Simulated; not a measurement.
# SnMnCu2SrPt3Nb2, r2SCAN: a self-consistent calculation at fixed positions

Program: an electronic-structure code (development build), plane waves with its own PAW datasets. The cell is a stack of two films. It was generated, and needn't be a real material.

## Input

Lengths are in Å, energies in eV and positions fractional. Keys for the starting density, mixing and convergence are left out.

```yaml
crystal:
  lattice:
    - [6.034719, 0.014131, -0.006148]
    - [-0.00986, -4.234105, 0.015236]
    - [-0.007728, -0.027448, 7.554049]
  atoms:
    - { symbol: Sn, position: [0.237813, 0.195208, 0.16181], spin: 0.0 }
    - { symbol: Mn, position: [0.794982, 0.139309, 0.19045], spin: 4.5 }
    - { symbol: Cu, position: [0.99095, 0.703369, 0.139364], spin: 1.0 }
    - { symbol: Cu, position: [0.49819, 0.670824, 0.157594], spin: 1.0 }
    - { symbol: Sr, position: [0.221415, 0.826885, 0.472074], spin: 0.0 }
    - { symbol: Pt, position: [0.468405, 0.394362, 0.724485], spin: 0.0 }
    - { symbol: Pt, position: [0.950419, 0.419528, 0.771593], spin: 0.0 }
    - { symbol: Pt, position: [0.722087, 0.363569, 0.444895], spin: 0.0 }
    - { symbol: Nb, position: [0.215648, 0.791846, 0.862638], spin: 1.0 }
    - { symbol: Nb, position: [0.672279, 0.850891, 0.645946], spin: 1.0 }
kpoints:
  mp_grid: { grid: [3, 4, 3], shift: [0.0, 0.0, 0.5] }
magnetization:
  spin_polarized: true
scf:
  occupations: { method: gaussian, width: 0.0213 }
hamiltonian:
  pseudopotentials: { kind: paw }
  xc: r2scan
basis:
  ecutwfc: 500
```

## Result

- Free energy: -73494.7308 eV per cell, -7349.4731 eV per atom (its zero depends on the PAW datasets)
- Energy extrapolated to zero smearing: -73494.7297 eV per cell
- Valence electrons: 157
- k-points at the start of the run: 19
- Spin: collinear
- Total spin moment of the cell: about 3.9 μB

Electrons near each atom are the smooth valence density's integral over a sphere (radii in Å: Sn 1.40, Mn 1.40, Cu 1.40, Sr 1.40, Pt 1.40, Nb 1.40). The spheres may overlap, only waves up to 11 Å⁻¹ are summed, and the values aren't ionic charges. The spin moments are the program's own, from other spheres that don't overlap.

| Atom | Electrons | Spin moment, μB |
|---|---|---|
| Sn 1 | 12.55 | -0.02 |
| Mn 2 | 14.58 | 3.55 |
| Cu 3 | 18.85 | 0.08 |
| Cu 4 | 18.49 | 0.00 |
| Sr 5 | 8.23 | -0.01 |
| Pt 6 | 17.34 | 0.00 |
| Pt 7 | 17.13 | -0.01 |
| Pt 8 | 17.28 | 0.10 |
| Nb 9 | 11.53 | 0.13 |
| Nb 10 | 11.54 | -0.15 |

Long-wave Fourier components of the smooth valence density, as its integral over the cell times exp(-iG·r), in electrons:

| h k l | d, Å | Re | Im |
|---|---|---|---|
| 0 0 1 | 7.554 | 9.38 | -9.29 |
| 1 0 0 | 6.035 | 0.11 | 10.3 |
| 1 0 -1 | 4.720 | 7.56 | -13.3 |
| 1 0 1 | 4.710 | 17.9 | -22.4 |
| 0 1 0 | 4.234 | -22.7 | 7.25 |
| 0 0 2 | 3.777 | -34.9 | -36.9 |
| 0 1 1 | 3.705 | 8.59 | 1.97 |
| 0 1 -1 | 3.682 | -6.33 | 28.2 |
| 1 -1 0 | 3.474 | -10.4 | -7.03 |
| 1 1 0 | 3.458 | 19.4 | -4.97 |
| 1 0 -2 | 3.204 | -4.85 | -8.17 |
| 1 0 2 | 3.199 | 6.57 | 5.29 |
| 1 -1 -1 | 3.164 | 2.29 | 11.2 |
| 1 1 1 | 3.150 | -9.12 | -4.28 |

This state isn't known to be the ground state.
